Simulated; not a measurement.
# F8Ba2Cu2, a composed functional: a self-consistent calculation at fixed positions

Program: an electronic-structure code (development build), plane waves with its own PAW datasets. The cell is strained, with displaced atoms. It was generated, and needn't be a real material.

## Input

Lengths are in Å, energies in eV and positions fractional. Keys for the starting density, mixing and convergence are left out.

```yaml
crystal:
  lattice:
    - [4.247695, 0.10336, 0.000875]
    - [1.962527, -6.91275, 0.010348]
    - [-0.001085, 0.007875, -5.269832]
  atoms:
    - { symbol: F, position: [0.911393, 0.144202, 0.971855] }
    - { symbol: F, position: [0.083942, 0.848443, 0.481715] }
    - { symbol: F, position: [0.480241, 0.042772, 0.662667] }
    - { symbol: F, position: [0.449035, 0.981198, 0.1612] }
    - { symbol: F, position: [0.304329, 0.385047, 0.738595] }
    - { symbol: F, position: [0.683153, 0.598396, 0.264791] }
    - { symbol: F, position: [0.33501, 0.336165, 0.264862] }
    - { symbol: F, position: [0.723081, 0.631802, 0.745232] }
    - { symbol: Ba, position: [0.126676, 0.721251, 0.000293] }
    - { symbol: Ba, position: [0.856252, 0.279593, 0.48913] }
    - { symbol: Cu, position: [0.408442, 0.186861, 0.959415] }
    - { symbol: Cu, position: [0.613753, 0.809803, 0.451009] }
kpoints:
  mp_grid: { grid: [5, 3, 4], shift: [0.5, 0.0, 0.0] }
magnetization:
  spin_polarized: false
scf:
  occupations: { method: fermi_dirac }
  lower_state_search: "off"
hamiltonian:
  pseudopotentials: { kind: paw }
  xc: { exchange: rpw86, correlation: pbe }
basis:
  ecutwfc: 420
```

## Result

- Free energy: -31848.7462 eV per cell, -2654.0622 eV per atom (its zero depends on the PAW datasets)
- Energy extrapolated to zero smearing: -31848.6856 eV per cell
- Valence electrons: 114
- k-points at the start of the run: 31
- Spin: not polarised

Electrons near each atom are the smooth valence density's integral over a sphere (radii in Å: F 0.96, Ba 1.40, Cu 1.40). The spheres may overlap, only waves up to 11 Å⁻¹ are summed, and the values aren't ionic charges.

| Atom | Electrons |
|---|---|
| F 1 | 6.71 |
| F 2 | 6.71 |
| F 3 | 6.75 |
| F 4 | 6.77 |
| F 5 | 6.77 |
| F 6 | 6.79 |
| F 7 | 6.76 |
| F 8 | 6.74 |
| Ba 9 | 7.39 |
| Ba 10 | 7.42 |
| Cu 11 | 19.76 |
| Cu 12 | 19.29 |

Long-wave Fourier components of the smooth valence density, as the integral over the cell of the density times exp(-iG·r), in electrons:

| h k l | d, Å | Re | Im |
|---|---|---|---|
| 0 1 0 | 6.958 | 13.2 | -2.05 |
| 0 0 1 | 5.270 | -1.69 | -0.84 |
| 0 1 -1 | 4.207 | -7.25 | -25.6 |
| 0 1 1 | 4.195 | 11.2 | -26.9 |
| 1 0 0 | 4.114 | -28.7 | 0.26 |
| 1 1 0 | 4.007 | -31.2 | 0.84 |
| 0 2 0 | 3.479 | -23.3 | -2.58 |
| 1 0 1 | 3.244 | 3.00 | -15.1 |
| 1 0 -1 | 3.243 | -3.86 | -20.1 |
| 1 -1 0 | 3.208 | 11.6 | -7.42 |
| 1 1 -1 | 3.192 | 9.12 | 15.6 |
| 1 1 1 | 3.188 | -6.46 | 13.3 |
| 1 2 0 | 3.060 | 11.3 | 0.40 |
| 0 2 -1 | 2.907 | -9.12 | -31.1 |

This state isn't known to be the ground state.
